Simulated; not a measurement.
# O4F4H4Cu4, PBE +U: a self-consistent calculation at fixed positions

Program: an electronic-structure code (development build), plane waves with its own PAW datasets. The cell is a known structure type with other elements put in, at an estimated volume. It was generated, and needn't be a real material.

## Input

Lengths are in Å, energies in eV and positions fractional. Keys for the starting density, mixing and convergence are left out.

```yaml
crystal:
  lattice:
    - [4.52506214, 0.0, 0.0]
    - [0.0, 5.39761579, 0.0]
    - [0.0, 0.0, 6.25193365]
  atoms:
    - { symbol: O, position: [0.5348, 0.0965, 0.1222] }
    - { symbol: O, position: [0.9652, 0.9035, 0.6222] }
    - { symbol: O, position: [0.0348, 0.4035, 0.8778] }
    - { symbol: O, position: [0.4652, 0.5965, 0.3778] }
    - { symbol: F, position: [0.4099, 0.1076, 0.6233] }
    - { symbol: F, position: [0.0901, 0.8924, 0.1233] }
    - { symbol: F, position: [0.9099, 0.3924, 0.3767] }
    - { symbol: F, position: [0.5901, 0.6076, 0.8767] }
    - { symbol: H, position: [0.3565, 0.0076, 0.1305] }
    - { symbol: H, position: [0.1435, 0.9924, 0.6305] }
    - { symbol: H, position: [0.8565, 0.4924, 0.8695] }
    - { symbol: H, position: [0.6435, 0.5076, 0.3695] }
    - { symbol: Cu, position: [0.2459, 0.5066, 0.6159] }
    - { symbol: Cu, position: [0.2541, 0.4934, 0.1159] }
    - { symbol: Cu, position: [0.7459, 0.9934, 0.3841] }
    - { symbol: Cu, position: [0.7541, 0.0066, 0.8841] }
kpoints:
  mp_grid: { grid: [4, 4, 3], shift: [0.0, 0.5, 0.0] }
magnetization:
  spin_polarized: true
scf:
  occupations: { method: fermi_dirac }
hamiltonian:
  pseudopotentials: { kind: paw }
  xc: pbe
  hubbard:
    projectors: all-electron-ortho-atomic
    sites: [{ species: Cu, l: d, u_eff: 4.23 }]
basis:
  ecutwfc: 420
```

## Result

- Free energy: -32059.4574 eV per cell, -2003.7161 eV per atom (its zero depends on the PAW datasets)
- Energy extrapolated to zero smearing: -32059.4570 eV per cell
- Valence electrons: 132
- k-points at the start of the run: 24 (the crystal's symmetry wasn't imposed)
- Spin: collinear
- Total spin moment of the cell: about 0.0 μB

Electrons near each atom are the smooth valence density's integral over a sphere (radii in Å: O 0.95, F 0.96, H 0.66, Cu 1.40). The spheres may overlap, only waves up to 11 Å⁻¹ are summed, and the values aren't ionic charges. The spin moments are the program's own, from other spheres that don't overlap.

| Atom | Electrons | Spin moment, μB |
|---|---|---|
| O 1 | 5.89 | 0.04 |
| O 2 | 5.89 | 0.04 |
| O 3 | 5.89 | -0.04 |
| O 4 | 5.89 | -0.04 |
| F 5 | 6.70 | 0.03 |
| F 6 | 6.70 | 0.03 |
| F 7 | 6.70 | -0.03 |
| F 8 | 6.70 | -0.03 |
| H 9 | 1.21 | 0.00 |
| H 10 | 1.21 | 0.00 |
| H 11 | 1.21 | 0.00 |
| H 12 | 1.21 | 0.00 |
| Cu 13 | 18.56 | -0.66 |
| Cu 14 | 18.56 | -0.66 |
| Cu 15 | 18.56 | 0.66 |
| Cu 16 | 18.56 | 0.66 |

Long-wave Fourier components of the smooth valence density, as its integral over the cell times exp(-iG·r), in electrons:

| h k l | d, Å | Re | Im |
|---|---|---|---|
| 0 1 1 | 4.086 | 0.00 | 0.44 |
| 0 1 -1 | 4.086 | 0.00 | 0.44 |
| 1 0 1 | 3.666 | 0.00 | 1.63 |
| 1 0 -1 | 3.666 | 0.00 | -1.63 |
| 1 1 0 | 3.468 | 0.00 | 52.8 |
| 1 -1 0 | 3.468 | 0.00 | 52.8 |
| 0 0 2 | 3.126 | 7.69 | 0.00 |
| 1 1 1 | 3.033 | 0.15 | -5.09 |
| 1 1 -1 | 3.033 | 0.15 | 5.09 |
| 1 -1 1 | 3.033 | 0.15 | 5.09 |
| 1 -1 -1 | 3.033 | 0.15 | -5.09 |
| 0 1 2 | 2.705 | 0.00 | 22.8 |
| 0 1 -2 | 2.705 | 0.00 | -22.8 |
| 0 2 0 | 2.699 | 66.8 | 0.00 |

This state isn't known to be the ground state.
